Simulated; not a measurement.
# PrO3Ba, r2SCAN +U with spin-orbit coupling: a self-consistent calculation at fixed positions

Program: an electronic-structure code (development build), plane waves with its own PAW datasets. The cell is a known structure type with other elements put in, at an estimated volume. It was generated, and needn't be a real material.

## Input

Lengths are in Å, energies in eV and positions fractional. Keys for the starting density, mixing and convergence are left out.

```yaml
crystal:
  lattice:
    - [4.47085993, 0.0, 0.0]
    - [0.0, 4.47085993, 0.0]
    - [0.0, 0.0, 4.47085993]
  atoms:
    - { symbol: Pr, position: [0.0, 0.0, 0.0] }
    - { symbol: O, position: [0.5, 0.0, 0.0] }
    - { symbol: O, position: [0.0, 0.5, 0.0] }
    - { symbol: O, position: [0.0, 0.0, 0.5] }
    - { symbol: Ba, position: [0.5, 0.5, 0.5] }
kpoints:
  mp_grid: { grid: [4, 4, 4], shift: [0.0, 0.0, 0.0] }
magnetization:
  noncollinear: true
  spin_orbit: true
scf:
  occupations: { method: fermi_dirac }
hamiltonian:
  pseudopotentials: { kind: paw_fr }
  xc: r2scan
  hubbard:
    projectors: all-electron-ortho-atomic
    sites: [{ species: Pr, l: f, u_eff: 5.15 }]
basis:
  ecutwfc: 500
```

## Result

- Free energy: -14594.9149 eV per cell, -2918.9830 eV per atom (its zero depends on the PAW datasets)
- Energy extrapolated to zero smearing: -14594.8885 eV per cell
- Valence electrons: 41
- k-points at the start of the run: 36 (the crystal's symmetry wasn't imposed)
- Spin: spinor wavefunctions, with every site's spin moment under 0.01 μB

Electrons near each atom are the smooth valence density's integral over a sphere (radii in Å: Pr 1.40, O 0.95, Ba 1.40). The spheres may overlap, only waves up to 11 Å⁻¹ are summed, and the values aren't ionic charges.

| Atom | Electrons |
|---|---|
| Pr 1 | 10.60 |
| O 2 | 5.67 |
| O 3 | 5.67 |
| O 4 | 5.67 |
| Ba 5 | 7.28 |

Eigenvalues of the Hubbard occupation matrices (spin and orbital together):

- Pr 1 4f: 0.00 0.00 0.02 0.02 0.02 0.02 0.02 0.02 0.06 0.06 0.06 0.06 0.73 0.73

Long-wave Fourier components of the smooth valence density, as the integral over the cell of the density times exp(-iG·r), in electrons:

| h k l | d, Å | Re | Im |
|---|---|---|---|
| 0 0 1 | 4.471 | 8.08 | 0.00 |
| 0 1 0 | 4.471 | 8.08 | 0.00 |
| 1 0 0 | 4.471 | 8.08 | 0.00 |
| 0 1 1 | 3.161 | 4.91 | 0.00 |
| 0 1 -1 | 3.161 | 4.89 | 0.00 |
| 1 0 1 | 3.161 | 4.91 | 0.00 |
| 1 0 -1 | 3.161 | 4.89 | 0.00 |
| 1 1 0 | 3.161 | 4.89 | 0.00 |
| 1 -1 0 | 3.161 | 4.91 | 0.00 |
| 1 1 1 | 2.581 | -10.4 | 0.00 |
| 1 1 -1 | 2.581 | -10.4 | 0.00 |
| 1 -1 1 | 2.581 | -10.4 | 0.00 |
| 1 -1 -1 | 2.581 | -10.4 | 0.00 |
| 0 0 2 | 2.235 | 15.3 | 0.00 |

This state isn't known to be the ground state. An open f shell has many self-consistent states, and a run often ends in a higher one.
